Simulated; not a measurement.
# S8P8, a composed functional: a self-consistent calculation at fixed positions

Program: an electronic-structure code (development build), plane waves with its own PAW datasets. The cell matches entry 2106562 of the Crystallography Open Database, at 1.000 times its volume per atom.

## Input

Lengths are in Å, energies in eV and positions fractional. Keys for the starting density, mixing and convergence are left out.

```yaml
crystal:
  lattice:
    - [4.886062, 4.524021, 0.0]
    - [4.886062, -4.524021, 0.0]
    - [1.918531, 0.0, -8.534012]
  atoms:
    - { symbol: S, position: [0.538, 0.462, 0.25] }
    - { symbol: S, position: [0.462, 0.538, 0.75] }
    - { symbol: P, position: [0.5362, 0.764, 0.13] }
    - { symbol: P, position: [0.236, 0.4638, 0.37] }
    - { symbol: P, position: [0.4638, 0.236, 0.87] }
    - { symbol: P, position: [0.764, 0.5362, 0.63] }
    - { symbol: S, position: [0.0508, 0.9492, 0.25] }
    - { symbol: S, position: [0.9492, 0.0508, 0.75] }
    - { symbol: S, position: [0.4905, 0.9015, 0.3343] }
    - { symbol: S, position: [0.0985, 0.5095, 0.1657] }
    - { symbol: S, position: [0.5095, 0.0985, 0.6657] }
    - { symbol: S, position: [0.9015, 0.4905, 0.8343] }
    - { symbol: P, position: [0.2007, 0.7959, 0.4334] }
    - { symbol: P, position: [0.2041, 0.7993, 0.0666] }
    - { symbol: P, position: [0.7993, 0.2041, 0.5666] }
    - { symbol: P, position: [0.7959, 0.2007, 0.9334] }
kpoints:
  mp_grid: { grid: [3, 3, 2], shift: [0.0, 0.0, 0.0] }
magnetization:
  spin_polarized: false
scf:
  occupations: { method: fermi_dirac }
  lower_state_search: "off"
hamiltonian:
  pseudopotentials: { kind: paw }
  xc: { exchange: { rpbe: 0.6, pbe: 0.4 }, correlation: lda }
basis:
  ecutwfc: 420
```

## Result

- Free energy: -13554.1181 eV per cell, -847.1324 eV per atom (its zero depends on the PAW datasets)
- Energy extrapolated to zero smearing: -13554.1181 eV per cell
- Valence electrons: 88
- k-points at the start of the run: 8
- Spin: not polarised

Electrons near each atom are the smooth valence density's integral over a sphere (radii in Å: S 1.32, P 1.39). The spheres may overlap, only waves up to 11 Å⁻¹ are summed, and the values aren't ionic charges.

| Atom | Electrons |
|---|---|
| S 1 | 5.54 |
| S 2 | 5.54 |
| P 3 | 4.82 |
| P 4 | 4.82 |
| P 5 | 4.82 |
| P 6 | 4.82 |
| S 7 | 5.55 |
| S 8 | 5.55 |
| S 9 | 5.56 |
| S 10 | 5.56 |
| S 11 | 5.56 |
| S 12 | 5.56 |
| P 13 | 4.83 |
| P 14 | 4.83 |
| P 15 | 4.83 |
| P 16 | 4.83 |

Long-wave Fourier components of the smooth valence density, as its integral over the cell times exp(-iG·r), in electrons:

| h k l | d, Å | Re | Im |
|---|---|---|---|
| 1 0 0 | 6.563 | -4.36 | 0.00 |
| 0 1 0 | 6.563 | -4.36 | 0.00 |
| 0 1 1 | 5.629 | 12.5 | 0.00 |
| 1 0 1 | 5.629 | -12.5 | 0.00 |
| 0 1 -1 | 4.860 | -17.3 | 0.00 |
| 1 0 -1 | 4.860 | 17.3 | 0.00 |
| 1 1 0 | 4.767 | 12.6 | 0.00 |
| 1 -1 0 | 4.524 | -8.35 | 0.00 |
| 0 0 2 | 4.267 | -16.7 | 0.00 |
| 1 -1 1 | 3.997 | 4.28 | 0.00 |
| 1 -1 -1 | 3.997 | -4.28 | 0.00 |
| 0 1 2 | 3.853 | 6.04 | 0.00 |
| 1 0 2 | 3.853 | 6.04 | 0.00 |
| 1 1 2 | 3.595 | -3.38 | 0.00 |

This state isn't known to be the ground state.
